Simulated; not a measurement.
# P2O6Pb, r2SCAN0: a self-consistent calculation at fixed positions

Program: an electronic-structure code (development build), plane waves with its own PAW datasets. The cell is a known structure type with other elements put in, at an estimated volume. It was generated, and needn't be a real material.

## Input

Lengths are in Å, energies in eV and positions fractional. Keys for the starting density, mixing and convergence are left out.

```yaml
crystal:
  lattice:
    - [2.495167, 4.321754, 0.0]
    - [-2.495167, 4.321754, 0.0]
    - [0.0, 0.0, 5.062863]
  atoms:
    - { symbol: P, position: [0.6667, 0.6666, 0.5] }
    - { symbol: O, position: [0.38, 0.62, 0.29] }
    - { symbol: O, position: [0.0, 0.38, 0.29] }
    - { symbol: O, position: [0.62, 0.0, 0.29] }
    - { symbol: O, position: [0.0, 0.62, 0.71] }
    - { symbol: O, position: [0.62, 0.38, 0.71] }
    - { symbol: O, position: [0.38, 0.0, 0.71] }
    - { symbol: Pb, position: [0.0, 0.0, 0.0] }
    - { symbol: P, position: [0.3333, 0.3334, 0.5] }
kpoints:
  mp_grid: { grid: [3, 3, 2], shift: [0, 0, 0] }
magnetization:
  spin_polarized: false
scf:
  occupations: { method: gaussian, width: 0.0303 }
hamiltonian:
  pseudopotentials: { kind: paw }
  xc: r2scan0
basis:
  ecutwfc: 500
```

## Result

The hybrid ran on the mesh above. Its free energy and density were then corrected to a 4×4×4 mesh, by adding the change that an r2SCAN run showed between the two meshes.

- Free energy: -16842.2725 eV per cell, -1871.3636 eV per atom (its zero depends on the PAW datasets)
- Valence electrons: 60
- k-points at the start of the run: 8
- Spin: not polarised

Electrons near each atom are the smooth valence density's integral over a sphere (radii in Å: P 1.39, O 0.95, Pb 1.40). The spheres may overlap, only waves up to 11 Å⁻¹ are summed, and the values aren't ionic charges.

| Atom | Electrons |
|---|---|
| P 1 | 5.80 |
| O 2 | 5.71 |
| O 3 | 5.71 |
| O 4 | 5.71 |
| O 5 | 5.71 |
| O 6 | 5.71 |
| O 7 | 5.71 |
| Pb 8 | 11.89 |
| P 9 | 5.80 |

Long-wave Fourier components of the smooth valence density, as the integral over the cell of the density times exp(-iG·r), in electrons:

| h k l | d, Å | Re | Im |
|---|---|---|---|
| 0 0 1 | 5.063 | -3.58 | 0.00 |
| 0 1 0 | 4.322 | 2.50 | 0.00 |
| 1 0 0 | 4.322 | 2.50 | 0.00 |
| 1 1 0 | 4.322 | 2.50 | 0.00 |
| 0 1 1 | 3.287 | 10.9 | 0.00 |
| 0 1 -1 | 3.287 | 10.9 | 0.00 |
| 1 0 1 | 3.287 | 10.9 | 0.00 |
| 1 0 -1 | 3.287 | 10.9 | 0.00 |
| 1 1 1 | 3.287 | 10.9 | 0.00 |
| 1 1 -1 | 3.287 | 10.9 | 0.00 |
| 0 0 2 | 2.531 | -12.5 | 0.00 |
| 1 -1 0 | 2.495 | -3.10 | 0.00 |
| 1 2 0 | 2.495 | -3.10 | 0.00 |
| 2 1 0 | 2.495 | -3.10 | 0.00 |

This state isn't known to be the ground state.
